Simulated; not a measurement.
# Nb2Cs4Se8Ag2As, r2SCAN: a self-consistent calculation at fixed positions

Program: an electronic-structure code (development build), plane waves with its own PAW datasets. The cell is a crystal's, with a point defect. It was generated, and needn't be a real material.

## Input

Lengths are in Å, energies in eV and positions fractional. Keys for the starting density, mixing and convergence are left out.

```yaml
crystal:
  lattice:
    - [-6.209736, 0.062508, -0.025464]
    - [3.157485, 0.17442, 13.118346]
    - [3.030836, 7.392914, 0.130622]
  atoms:
    - { symbol: Nb, position: [0.624991, 0.249982, 0.253153], spin: 1.0 }
    - { symbol: Nb, position: [0.373328, 0.749006, 0.755028], spin: -1.0 }
    - { symbol: Cs, position: [0.201166, 0.390472, 0.744153], spin: 0.0 }
    - { symbol: Cs, position: [0.557172, 0.10815, 0.746624], spin: 0.0 }
    - { symbol: Cs, position: [0.798335, 0.608305, 0.248258], spin: 0.0 }
    - { symbol: Cs, position: [0.445626, 0.893333, 0.251651], spin: 0.0 }
    - { symbol: Se, position: [0.804132, 0.358839, 0.047869], spin: 0.0 }
    - { symbol: Se, position: [0.564393, 0.357996, 0.449601], spin: 0.0 }
    - { symbol: Se, position: [0.886391, 0.138667, 0.442421], spin: 0.0 }
    - { symbol: Se, position: [0.251554, 0.138697, 0.055249], spin: 0.0 }
    - { symbol: Se, position: [0.192333, 0.636151, 0.948627], spin: 0.0 }
    - { symbol: Se, position: [0.427134, 0.638293, 0.546416], spin: 0.0 }
    - { symbol: Se, position: [0.115198, 0.864001, 0.557196], spin: 0.0 }
    - { symbol: Se, position: [0.757023, 0.862148, 0.948921], spin: 0.0 }
    - { symbol: Ag, position: [0.120331, 0.250343, 0.24953], spin: 0.0 }
    - { symbol: Ag, position: [0.874549, 0.748638, 0.746343], spin: 0.0 }
    - { symbol: As, position: [0.705553, 0.569357, 0.792891], spin: 0.0 }
kpoints:
  mp_grid: { grid: [3, 2, 3], shift: [0.5, 0.5, 0.5] }
magnetization:
  spin_polarized: true
scf:
  occupations: { method: cold, width: 0.1863 }
hamiltonian:
  pseudopotentials: { kind: paw }
  xc: r2scan
basis:
  ecutwfc: 500
```

## Result

- Free energy: -95783.7871 eV per cell, -5634.3404 eV per atom (its zero depends on the PAW datasets)
- Energy extrapolated to zero smearing: -95783.7923 eV per cell
- Valence electrons: 243
- k-points at the start of the run: 9
- Spin: collinear

Electrons near each atom are the smooth valence density's integral over a sphere (radii in Å: Nb 1.40, Cs 1.40, Se 1.40, Ag 1.40, As 1.40). The spheres may overlap, only waves up to 11 Å⁻¹ are summed, and the values aren't ionic charges. The spin moments are the program's own, from other spheres that don't overlap.

| Atom | Electrons | Spin moment, μB |
|---|---|---|
| Nb 1 | 11.32 | -0.01 |
| Nb 2 | 11.30 | -0.19 |
| Cs 3 | 6.68 | -0.01 |
| Cs 4 | 6.68 | 0.00 |
| Cs 5 | 6.68 | -0.01 |
| Cs 6 | 6.67 | 0.00 |
| Se 7 | 15.06 | 0.00 |
| Se 8 | 15.07 | 0.00 |
| Se 9 | 15.08 | 0.00 |
| Se 10 | 15.02 | 0.00 |
| Se 11 | 15.07 | -0.02 |
| Se 12 | 15.16 | -0.03 |
| Se 13 | 15.05 | -0.02 |
| Se 14 | 15.01 | -0.03 |
| Ag 15 | 18.06 | 0.00 |
| Ag 16 | 18.17 | -0.08 |
| As 17 | 14.07 | -0.16 |

Long-wave Fourier components of the smooth valence density, as its integral over the cell times exp(-iG·r), in electrons:

| h k l | d, Å | Re | Im |
|---|---|---|---|
| 0 1 0 | 13.100 | -12.9 | 5.21 |
| 0 0 1 | 7.420 | 3.36 | 12.9 |
| 0 2 0 | 6.550 | -61.9 | -10.9 |
| 0 1 1 | 6.546 | -77.1 | -10.5 |
| 0 1 -1 | 6.370 | 70.0 | 14.3 |
| 1 0 0 | 5.639 | 3.51 | 12.6 |
| 1 -1 0 | 5.629 | 12.2 | -10.1 |
| 1 -1 -1 | 5.581 | -13.3 | -10.7 |
| 1 0 -1 | 5.535 | 17.2 | 7.07 |
| 0 2 1 | 4.990 | 10.1 | 5.84 |
| 0 2 -1 | 4.835 | -5.20 | -11.0 |
| 1 1 0 | 4.823 | 18.9 | -11.3 |
| 1 -2 -1 | 4.810 | 21.3 | 12.2 |
| 1 -2 0 | 4.804 | 8.66 | 3.76 |

This state isn't known to be the ground state.
